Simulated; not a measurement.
# SbMn2Na3O6, PBE +U: a self-consistent calculation at fixed positions

Program: an electronic-structure code (development build), plane waves with its own PAW datasets. The cell matches entry 7700060 of the Crystallography Open Database, at 1.002 times its volume per atom.

## Input

Lengths are in Å, energies in eV and positions fractional. Keys for the starting density, mixing and convergence are left out.

```yaml
crystal:
  lattice:
    - [2.74630962, 4.74441609, 0.0]
    - [2.74630962, -4.74441609, 0.0]
    - [1.85883702, 0.0, -5.4029345]
  atoms:
    - { symbol: Sb, position: [0.0, 0.0, 0.0] }
    - { symbol: Mn, position: [0.6664, 0.3336, 0.0], spin: 4.5 }
    - { symbol: Mn, position: [0.3336, 0.6664, 0.0], spin: -4.5 }
    - { symbol: Na, position: [0.5, 0.5, 0.5] }
    - { symbol: Na, position: [0.8328, 0.1672, 0.5] }
    - { symbol: Na, position: [0.1672, 0.8328, 0.5] }
    - { symbol: O, position: [0.6316, 0.943, 0.2094] }
    - { symbol: O, position: [0.057, 0.3684, 0.7906] }
    - { symbol: O, position: [0.3684, 0.057, 0.7906] }
    - { symbol: O, position: [0.943, 0.6316, 0.2094] }
    - { symbol: O, position: [0.7579, 0.7579, 0.8039] }
    - { symbol: O, position: [0.2421, 0.2421, 0.1961] }
kpoints:
  mp_grid: { grid: [4, 4, 4], shift: [0.0, 0.0, 0.0] }
magnetization:
  spin_polarized: true
scf:
  occupations: { method: tetrahedron }
hamiltonian:
  pseudopotentials: { kind: paw }
  xc: pbe
  hubbard:
    projectors: all-electron-ortho-atomic
    sites: [{ species: Mn, l: d, u_eff: 5.5 }]
basis:
  ecutwfc: 420
```

## Result

- Free energy: -22147.7272 eV per cell, -1845.6439 eV per atom (its zero depends on the PAW datasets)
- Valence electrons: 108
- k-points at the start of the run: 24
- Spin: collinear
- Total spin moment of the cell: about 0.0 μB

Electrons near each atom are the smooth valence density's integral over a sphere (radii in Å: Sb 1.40, Mn 1.40, Na 1.40, O 0.95). The spheres may overlap, only waves up to 11 Å⁻¹ are summed, and the values aren't ionic charges. The spin moments are the program's own, from other spheres that don't overlap.

| Atom | Electrons | Spin moment, μB |
|---|---|---|
| Sb 1 | 13.91 | 0.00 |
| Mn 2 | 14.17 | 4.24 |
| Mn 3 | 14.17 | -4.24 |
| Na 4 | 8.44 | 0.00 |
| Na 5 | 8.48 | 0.00 |
| Na 6 | 8.48 | 0.00 |
| O 7 | 5.73 | 0.00 |
| O 8 | 5.73 | 0.00 |
| O 9 | 5.73 | 0.00 |
| O 10 | 5.73 | 0.00 |
| O 11 | 5.74 | 0.00 |
| O 12 | 5.74 | 0.00 |

Long-wave Fourier components of the smooth valence density, as its integral over the cell times exp(-iG·r), in electrons:

| h k l | d, Å | Re | Im |
|---|---|---|---|
| 0 0 1 | 5.403 | 23.7 | 0.00 |
| 1 -1 0 | 4.744 | 1.66 | 0.00 |
| 0 1 0 | 4.556 | 2.21 | 0.00 |
| 1 0 0 | 4.556 | 2.21 | 0.00 |
| 0 1 1 | 4.108 | 0.78 | 0.00 |
| 1 0 1 | 4.108 | 0.78 | 0.00 |
| 1 -1 1 | 3.565 | 0.11 | 0.00 |
| 1 -1 -1 | 3.565 | 0.11 | 0.00 |
| 0 1 -1 | 3.077 | -1.90 | 0.00 |
| 1 0 -1 | 3.077 | -1.90 | 0.00 |
| 1 1 1 | 2.710 | 8.24 | 0.00 |
| 0 0 2 | 2.701 | 25.2 | 0.00 |
| 1 -2 0 | 2.701 | 4.80 | 0.00 |
| 2 -1 0 | 2.701 | 4.80 | 0.00 |

This state isn't known to be the ground state.
